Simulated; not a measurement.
# C8Sc6Ir2, a composed functional: a self-consistent calculation at fixed positions

Program: an electronic-structure code (development build), plane waves with its own PAW datasets. The cell is disordered. It was generated, and needn't be a real material.

## Input

Lengths are in Å, energies in eV and positions fractional. Keys for the starting density, mixing and convergence are left out.

```yaml
crystal:
  lattice:
    - [6.721304, -0.338027, -0.473579]
    - [-0.74311, 6.3243, 0.557925]
    - [-0.646342, -0.045067, 4.541601]
  atoms:
    - { symbol: C, position: [0.633577, 0.341284, 0.56397] }
    - { symbol: C, position: [0.947431, 0.570766, 0.649583] }
    - { symbol: C, position: [0.075495, 0.374242, 0.538998] }
    - { symbol: C, position: [0.647279, 0.273718, 0.203668] }
    - { symbol: C, position: [0.588872, 0.543211, 0.072741] }
    - { symbol: C, position: [0.887931, 0.213875, 0.264686] }
    - { symbol: C, position: [0.312483, 0.82451, 0.207868] }
    - { symbol: C, position: [0.694704, 0.797898, 0.803972] }
    - { symbol: Sc, position: [0.414426, 0.570814, 0.550849] }
    - { symbol: Sc, position: [0.872416, 0.142369, 0.786997] }
    - { symbol: Sc, position: [0.450634, 0.016061, 0.610526] }
    - { symbol: Sc, position: [0.93184, 0.577581, 0.155512] }
    - { symbol: Sc, position: [0.303166, 0.301084, 0.033296] }
    - { symbol: Sc, position: [0.689343, 0.860584, 0.275345] }
    - { symbol: Ir, position: [0.113049, 0.857058, 0.802164] }
    - { symbol: Ir, position: [0.081568, 0.981336, 0.277032] }
kpoints:
  mp_grid: { grid: [3, 3, 4], shift: [0.0, 0.0, 0.0] }
magnetization:
  spin_polarized: false
scf:
  occupations: { method: tetrahedron }
  lower_state_search: "off"
hamiltonian:
  pseudopotentials: { kind: paw }
  xc: { exchange: r2scan, correlation: pbesol }
basis:
  ecutwfc: 500
```

## Result

- Free energy: -38801.3224 eV per cell, -2425.0826 eV per atom (its zero depends on the PAW datasets)
- Valence electrons: 132
- k-points at the start of the run: 19
- Spin: not polarised

Electrons near each atom are the smooth valence density's integral over a sphere (radii in Å: C 1.06, Sc 1.40, Ir 1.40). The spheres may overlap, only waves up to 11 Å⁻¹ are summed, and the values aren't ionic charges.

| Atom | Electrons |
|---|---|
| C 1 | 3.70 |
| C 2 | 3.69 |
| C 3 | 3.78 |
| C 4 | 3.79 |
| C 5 | 3.71 |
| C 6 | 3.97 |
| C 7 | 3.88 |
| C 8 | 3.74 |
| Sc 9 | 9.89 |
| Sc 10 | 10.16 |
| Sc 11 | 10.03 |
| Sc 12 | 10.11 |
| Sc 13 | 9.74 |
| Sc 14 | 9.98 |
| Ir 15 | 16.59 |
| Ir 16 | 16.73 |

Long-wave Fourier components of the smooth valence density, as its integral over the cell times exp(-iG·r), in electrons:

| h k l | d, Å | Re | Im |
|---|---|---|---|
| 1 0 0 | 6.516 | 15.0 | -4.95 |
| 0 1 0 | 6.286 | 17.6 | 8.62 |
| 1 -1 0 | 4.925 | 8.48 | -9.88 |
| 0 0 1 | 4.478 | -1.41 | -4.22 |
| 1 1 0 | 4.208 | 13.8 | -1.85 |
| 1 0 -1 | 4.086 | 5.17 | 2.79 |
| 0 1 1 | 3.754 | -1.41 | -0.47 |
| 1 -1 -1 | 3.692 | 9.15 | 1.46 |
| 0 1 -1 | 3.549 | -1.87 | -2.84 |
| 1 0 1 | 3.392 | 14.2 | -2.90 |
| 2 0 0 | 3.258 | 10.4 | -3.65 |
| 1 1 -1 | 3.210 | 1.67 | -3.10 |
| 0 2 0 | 3.143 | 8.81 | 9.22 |
| 2 -1 0 | 3.097 | -14.8 | -19.3 |

This state isn't known to be the ground state.
